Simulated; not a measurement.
# La2Br6, PBE: a self-consistent calculation at fixed positions

Program: an electronic-structure code (development build), plane waves with its own PAW datasets. The cell is a known structure type with other elements put in, at an estimated volume. It was generated, and needn't be a real material.

## Input

Lengths are in Å, energies in eV and positions fractional. Keys for the starting density, mixing and convergence are left out.

```yaml
crystal:
  lattice:
    - [4.088096, 7.080786, 0.0]
    - [-4.088096, 7.080786, 0.0]
    - [0.0, 0.0, 4.525461]
  atoms:
    - { symbol: La, position: [0.3333, 0.3334, 0.25] }
    - { symbol: La, position: [0.6666, 0.6667, 0.75] }
    - { symbol: Br, position: [0.375, 0.917, 0.25] }
    - { symbol: Br, position: [0.083, 0.292, 0.75] }
    - { symbol: Br, position: [0.708, 0.375, 0.25] }
    - { symbol: Br, position: [0.625, 0.083, 0.75] }
    - { symbol: Br, position: [0.917, 0.708, 0.25] }
    - { symbol: Br, position: [0.292, 0.625, 0.75] }
kpoints:
  mp_grid: { grid: [3, 3, 4], shift: [0.0, 0.0, 0.5] }
magnetization:
  spin_polarized: false
scf:
  occupations: { method: fermi_dirac }
  lower_state_search: "off"
hamiltonian:
  pseudopotentials: { kind: paw }
  xc: pbe
total_charge: 2
basis:
  ecutwfc: 420
```

## Result

- Free energy: -29222.9443 eV per cell, -3652.8680 eV per atom (its zero depends on the PAW datasets)
- Energy extrapolated to zero smearing: -29222.7677 eV per cell
- Valence electrons: 62
- k-points at the start of the run: 10
- Spin: not polarised

Electrons near each atom are the smooth valence density's integral over a sphere (radii in Å: La 1.40, Br 1.40). The spheres may overlap, only waves up to 11 Å⁻¹ are summed, and the values aren't ionic charges.

| Atom | Electrons |
|---|---|
| La 1 | 7.93 |
| La 2 | 7.93 |
| Br 3 | 5.90 |
| Br 4 | 5.90 |
| Br 5 | 5.90 |
| Br 6 | 5.90 |
| Br 7 | 5.90 |
| Br 8 | 5.90 |

Long-wave Fourier components of the smooth valence density, as its integral over the cell times exp(-iG·r), in electrons:

| h k l | d, Å | Re | Im |
|---|---|---|---|
| 0 1 0 | 7.081 | -9.76 | 0.00 |
| 1 0 0 | 7.081 | -9.76 | 0.00 |
| 1 1 0 | 7.081 | -9.76 | 0.00 |
| 1 -1 0 | 4.088 | 1.51 | 0.01 |
| 1 2 0 | 4.088 | 1.51 | 0.00 |
| 2 1 0 | 4.088 | 1.51 | 0.00 |
| 0 1 1 | 3.813 | -3.33 | 0.00 |
| 0 1 -1 | 3.813 | 3.33 | 0.00 |
| 1 0 1 | 3.813 | -3.33 | 0.00 |
| 1 0 -1 | 3.813 | 3.33 | 0.00 |
| 1 1 1 | 3.813 | 3.33 | 0.00 |
| 1 1 -1 | 3.813 | -3.33 | 0.00 |
| 0 2 0 | 3.540 | -7.42 | 0.00 |
| 2 0 0 | 3.540 | -7.42 | 0.00 |

This state isn't known to be the ground state.
